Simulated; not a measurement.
# GdCu, r2SCAN0: a self-consistent calculation at fixed positions

Program: an electronic-structure code (development build), plane waves with its own PAW datasets. The cell matches entry 2310294 of the Crystallography Open Database, at 1.041 times its volume per atom.

## Input

Lengths are in Å, energies in eV and positions fractional. Keys for the starting density, mixing and convergence are left out.

```yaml
crystal:
  lattice:
    - [3.54917931, 0.0, 0.0]
    - [0.0, 3.54917931, 0.0]
    - [0.0, 0.0, 3.54917931]
  atoms:
    - { symbol: Gd, position: [0.5, 0.5, 0.5], spin: 7.0 }
    - { symbol: Cu, position: [0.0, 0.0, 0.0], spin: 1.0 }
kpoints:
  mp_grid: { grid: [5, 5, 5], shift: [0, 0, 0] }
magnetization:
  spin_polarized: true
scf:
  occupations: { method: fermi_dirac, width: 0.0466 }
hamiltonian:
  pseudopotentials: { kind: paw }
  xc: r2scan0
basis:
  ecutwfc: 500
```

## Result

- Free energy: -15973.4781 eV per cell, -7986.7391 eV per atom (its zero depends on the PAW datasets)
- Energy extrapolated to zero smearing: -15973.4771 eV per cell
- Valence electrons: 37
- k-points at the start of the run: 10
- Spin: collinear
- Total spin moment of the cell: about 7.1 μB

Electrons near each atom are the smooth valence density's integral over a sphere (radii in Å: Gd 1.40, Cu 1.40). The spheres may overlap, only waves up to 11 Å⁻¹ are summed, and the values aren't ionic charges. The spin moments are the program's own, from other spheres that don't overlap.

| Atom | Electrons | Spin moment, μB |
|---|---|---|
| Gd 1 | 15.67 | 7.06 |
| Cu 2 | 18.52 | -0.04 |

Long-wave Fourier components of the smooth valence density, as its integral over the cell times exp(-iG·r), in electrons:

| h k l | d, Å | Re | Im |
|---|---|---|---|
| 0 0 1 | 3.549 | 3.97 | 0.00 |
| 0 1 0 | 3.549 | 3.97 | 0.00 |
| 1 0 0 | 3.549 | 3.97 | 0.00 |
| 0 1 1 | 2.510 | 22.0 | 0.00 |
| 0 1 -1 | 2.510 | 22.0 | 0.00 |
| 1 0 1 | 2.510 | 22.0 | 0.00 |
| 1 0 -1 | 2.510 | 22.0 | 0.00 |
| 1 1 0 | 2.510 | 22.0 | 0.00 |
| 1 -1 0 | 2.510 | 22.0 | 0.00 |
| 1 1 1 | 2.049 | 4.71 | 0.00 |
| 1 1 -1 | 2.049 | 4.71 | 0.00 |
| 1 -1 1 | 2.049 | 4.71 | 0.00 |
| 1 -1 -1 | 2.049 | 4.71 | 0.00 |
| 0 0 2 | 1.775 | 15.6 | 0.00 |

This state isn't known to be the ground state.
